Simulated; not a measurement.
# Te4Br4As5Sb, a composed functional: a self-consistent calculation at fixed positions

Program: an electronic-structure code (development build), plane waves with its own PAW datasets. The cell is a crystal's, with a point defect. It was generated, and needn't be a real material.

## Input

Lengths are in Å, energies in eV and positions fractional. Keys for the starting density, mixing and convergence are left out.

```yaml
crystal:
  lattice:
    - [-4.578576, 4.717227, 4.410869]
    - [4.593812, -4.736629, 4.445506]
    - [4.45059, 4.608643, -4.430271]
  atoms:
    - { symbol: Te, position: [0.581197, 0.598971, 0.617716] }
    - { symbol: Te, position: [0.518009, 0.02602, 0.968041] }
    - { symbol: Te, position: [0.985315, 0.515985, 0.024047] }
    - { symbol: Te, position: [0.992088, 0.888839, 0.44139] }
    - { symbol: Br, position: [0.04014, 0.055795, 0.039409] }
    - { symbol: Br, position: [0.500691, 0.034962, 0.445727] }
    - { symbol: Br, position: [0.451717, 0.537221, 0.987927] }
    - { symbol: Br, position: [0.953404, 0.42823, 0.486862] }
    - { symbol: As, position: [0.243672, 0.556621, 0.265619] }
    - { symbol: As, position: [0.778037, 0.909591, 0.204289] }
    - { symbol: As, position: [0.342976, 0.269936, 0.539036] }
    - { symbol: As, position: [0.170484, 0.753902, 0.954914] }
    - { symbol: Sb, position: [0.547887, 0.361813, 0.262503] }
    - { symbol: As, position: [0.920615, 0.174869, 0.712933] }
kpoints:
  mp_grid: { grid: [3, 3, 3], shift: [0.5, 0.5, 0.0] }
magnetization:
  spin_polarized: false
scf:
  occupations: { method: fermi_dirac, width: 0.0774 }
  lower_state_search: "off"
hamiltonian:
  pseudopotentials: { kind: paw }
  xc: { exchange: { pbe: 0.61, rpw86: 0.39 }, correlation: pbe }
basis:
  ecutwfc: 420
```

## Result

- Free energy: -70024.4868 eV per cell, -5001.7491 eV per atom (its zero depends on the PAW datasets)
- Energy extrapolated to zero smearing: -70024.3864 eV per cell
- Valence electrons: 182
- k-points at the start of the run: 14
- Spin: not polarised

Electrons near each atom are the smooth valence density's integral over a sphere (radii in Å: Te 1.40, Br 1.40, As 1.40, Sb 1.40). The spheres may overlap, only waves up to 11 Å⁻¹ are summed, and the values aren't ionic charges.

| Atom | Electrons |
|---|---|
| Te 1 | 14.31 |
| Te 2 | 14.10 |
| Te 3 | 14.62 |
| Te 4 | 14.32 |
| Br 5 | 5.97 |
| Br 6 | 6.01 |
| Br 7 | 6.06 |
| Br 8 | 5.99 |
| As 9 | 14.23 |
| As 10 | 14.18 |
| As 11 | 14.07 |
| As 12 | 14.10 |
| Sb 13 | 13.04 |
| As 14 | 13.71 |

Long-wave Fourier components of the smooth valence density, as its integral over the cell times exp(-iG·r), in electrons:

| h k l | d, Å | Re | Im |
|---|---|---|---|
| 1 -1 0 | 6.583 | 5.75 | 4.15 |
| 0 1 -1 | 6.434 | -6.63 | 13.0 |
| 1 0 0 | 6.408 | 2.92 | -4.18 |
| 0 0 1 | 6.402 | 2.48 | -17.4 |
| 0 1 0 | 6.337 | -5.33 | 1.95 |
| 1 0 -1 | 6.316 | 9.77 | -7.46 |
| 1 -1 1 | 4.662 | -46.8 | 1.73 |
| 1 -1 -1 | 4.521 | -39.2 | 8.04 |
| 1 1 -1 | 4.428 | -45.7 | 1.89 |
| 1 -2 1 | 3.796 | -5.03 | -26.2 |
| 2 -1 0 | 3.781 | -22.2 | 25.2 |
| 1 -2 0 | 3.737 | 5.20 | 6.74 |
| 2 -1 -1 | 3.724 | -9.16 | 27.0 |
| 0 1 -2 | 3.722 | 16.7 | -1.77 |

This state isn't known to be the ground state.
